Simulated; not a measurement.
# NaBa2ReO6, PBE: a self-consistent calculation at fixed positions

Program: an electronic-structure code (development build), plane waves with its own PAW datasets. The cell is strained, with displaced atoms. It was generated, and needn't be a real material.

## Input

Lengths are in Å, energies in eV and positions fractional. Keys for the starting density, mixing and convergence are left out.

```yaml
crystal:
  lattice:
    - [-0.011857, 4.37289, 4.099265]
    - [3.999453, 0.141922, 3.945485]
    - [4.111243, 4.330901, 0.030132]
  atoms:
    - { symbol: Na, position: [0.499054, 0.544804, 0.445011] }
    - { symbol: Ba, position: [0.23066, 0.226835, 0.278372] }
    - { symbol: Ba, position: [0.755504, 0.716198, 0.72659] }
    - { symbol: Re, position: [0.013772, 0.98387, 0.02837] }
    - { symbol: O, position: [0.75704, 0.190121, 0.255798] }
    - { symbol: O, position: [0.213907, 0.794268, 0.213364] }
    - { symbol: O, position: [0.170397, 0.793772, 0.795373] }
    - { symbol: O, position: [0.796431, 0.206789, 0.773289] }
    - { symbol: O, position: [0.245384, 0.185474, 0.778134] }
    - { symbol: O, position: [0.800799, 0.736212, 0.202966] }
kpoints:
  mp_grid: { grid: [4, 4, 4], shift: [0.5, 0.5, 0.0] }
magnetization:
  spin_polarized: false
scf:
  occupations: { method: fermi_dirac }
  lower_state_search: "off"
hamiltonian:
  pseudopotentials: { kind: paw }
  xc: pbe
basis:
  ecutwfc: 420
```

## Result

- Free energy: -27663.0162 eV per cell, -2766.3016 eV per atom (its zero depends on the PAW datasets)
- Energy extrapolated to zero smearing: -27663.0160 eV per cell
- Valence electrons: 80
- k-points at the start of the run: 32
- Spin: not polarised

Electrons near each atom are the smooth valence density's integral over a sphere (radii in Å: Na 1.40, Ba 1.40, Re 1.40, O 0.95). The spheres may overlap, only waves up to 11 Å⁻¹ are summed, and the values aren't ionic charges.

| Atom | Electrons |
|---|---|
| Na 1 | 8.69 |
| Ba 2 | 7.39 |
| Ba 3 | 7.40 |
| Re 4 | 16.41 |
| O 5 | 5.82 |
| O 6 | 6.00 |
| O 7 | 5.84 |
| O 8 | 5.69 |
| O 9 | 5.83 |
| O 10 | 5.77 |

Long-wave Fourier components of the smooth valence density, as its integral over the cell times exp(-iG·r), in electrons:

| h k l | d, Å | Re | Im |
|---|---|---|---|
| 1 0 0 | 4.829 | 12.0 | -0.45 |
| 1 1 1 | 4.801 | 9.59 | -1.38 |
| 0 0 1 | 4.763 | 7.61 | -4.38 |
| 0 1 0 | 4.591 | 11.1 | 3.64 |
| 1 0 1 | 4.277 | 17.5 | -0.77 |
| 0 1 1 | 4.059 | 18.3 | 2.57 |
| 1 1 0 | 4.003 | 17.6 | -2.67 |
| 2 1 1 | 2.990 | 12.4 | 3.37 |
| 1 1 2 | 2.982 | 11.6 | 3.21 |
| 1 -1 0 | 2.908 | 13.6 | -4.96 |
| 1 0 -1 | 2.896 | 13.4 | -3.24 |
| 0 1 -1 | 2.859 | 11.2 | 0.11 |
| 1 2 1 | 2.806 | 12.7 | -4.20 |
| 2 1 2 | 2.594 | -4.77 | -5.67 |

This state isn't known to be the ground state.
